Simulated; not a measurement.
# SnAuCd2Se4, r2SCAN: a self-consistent calculation at fixed positions

Program: an electronic-structure code (development build), plane waves with its own PAW datasets. The cell is a known structure type with other elements put in, at an estimated volume, with no exact symmetry. It was generated, and needn't be a real material.

## Input

Lengths are in Å, energies in eV and positions fractional. Keys for the starting density, mixing and convergence are left out.

```yaml
crystal:
  lattice:
    - [-3.6482759, 3.78947113, 3.30159615]
    - [3.81029894, -3.92835296, 3.6509243]
    - [3.7391821, 4.01925814, -3.46282742]
  atoms:
    - { symbol: Sn, position: [0.500295, 0.492779, 0.006262] }
    - { symbol: Au, position: [0.002216, 0.002292, 0.998365] }
    - { symbol: Cd, position: [0.493737, 0.999978, 0.480443] }
    - { symbol: Cd, position: [0.000617, 0.511451, 0.511994] }
    - { symbol: Se, position: [0.561337, 0.550633, 0.643612] }
    - { symbol: Se, position: [0.425729, 0.086519, 0.985915] }
    - { symbol: Se, position: [0.898292, 0.894194, 0.329685] }
    - { symbol: Se, position: [0.106519, 0.418208, 0.016751] }
kpoints:
  mp_grid: { grid: [4, 4, 4], shift: [0.5, 0.0, 0.0] }
magnetization:
  spin_polarized: false
scf:
  occupations: { method: fermi_dirac, width: 0.037 }
  lower_state_search: "off"
hamiltonian:
  pseudopotentials: { kind: paw }
  xc: r2scan
basis:
  ecutwfc: 500
```

## Result

- Free energy: -57651.0107 eV per cell, -7206.3763 eV per atom (its zero depends on the PAW datasets)
- Energy extrapolated to zero smearing: -57651.0030 eV per cell
- Valence electrons: 137
- k-points at the start of the run: 32
- Spin: not polarised

Electrons near each atom are the smooth valence density's integral over a sphere (radii in Å: Sn 1.40, Au 1.40, Cd 1.40, Se 1.40). The spheres may overlap, only waves up to 11 Å⁻¹ are summed, and the values aren't ionic charges.

| Atom | Electrons |
|---|---|
| Sn 1 | 12.52 |
| Au 2 | 17.94 |
| Cd 3 | 18.45 |
| Cd 4 | 18.46 |
| Se 5 | 14.97 |
| Se 6 | 15.11 |
| Se 7 | 15.07 |
| Se 8 | 15.22 |

Long-wave Fourier components of the smooth valence density, as its integral over the cell times exp(-iG·r), in electrons:

| h k l | d, Å | Re | Im |
|---|---|---|---|
| 0 0 1 | 5.492 | 5.63 | -2.63 |
| 1 -1 0 | 5.356 | 8.20 | -2.56 |
| 0 1 -1 | 5.296 | 3.72 | -2.33 |
| 0 1 0 | 5.237 | 2.38 | -0.61 |
| 1 0 0 | 5.082 | 1.62 | -2.29 |
| 1 0 -1 | 4.987 | 3.07 | -3.32 |
| 1 -1 1 | 3.901 | 32.0 | 2.07 |
| 1 -1 -1 | 3.771 | 26.4 | 3.57 |
| 1 1 -1 | 3.471 | 4.47 | -3.52 |
| 1 -2 1 | 3.149 | 0.43 | -30.3 |
| 0 1 -2 | 3.144 | 3.59 | -43.1 |
| 1 0 1 | 3.108 | 6.77 | -31.8 |
| 0 1 1 | 3.107 | 9.13 | -34.5 |
| 1 -2 0 | 3.102 | -0.10 | -29.7 |

This state isn't known to be the ground state.
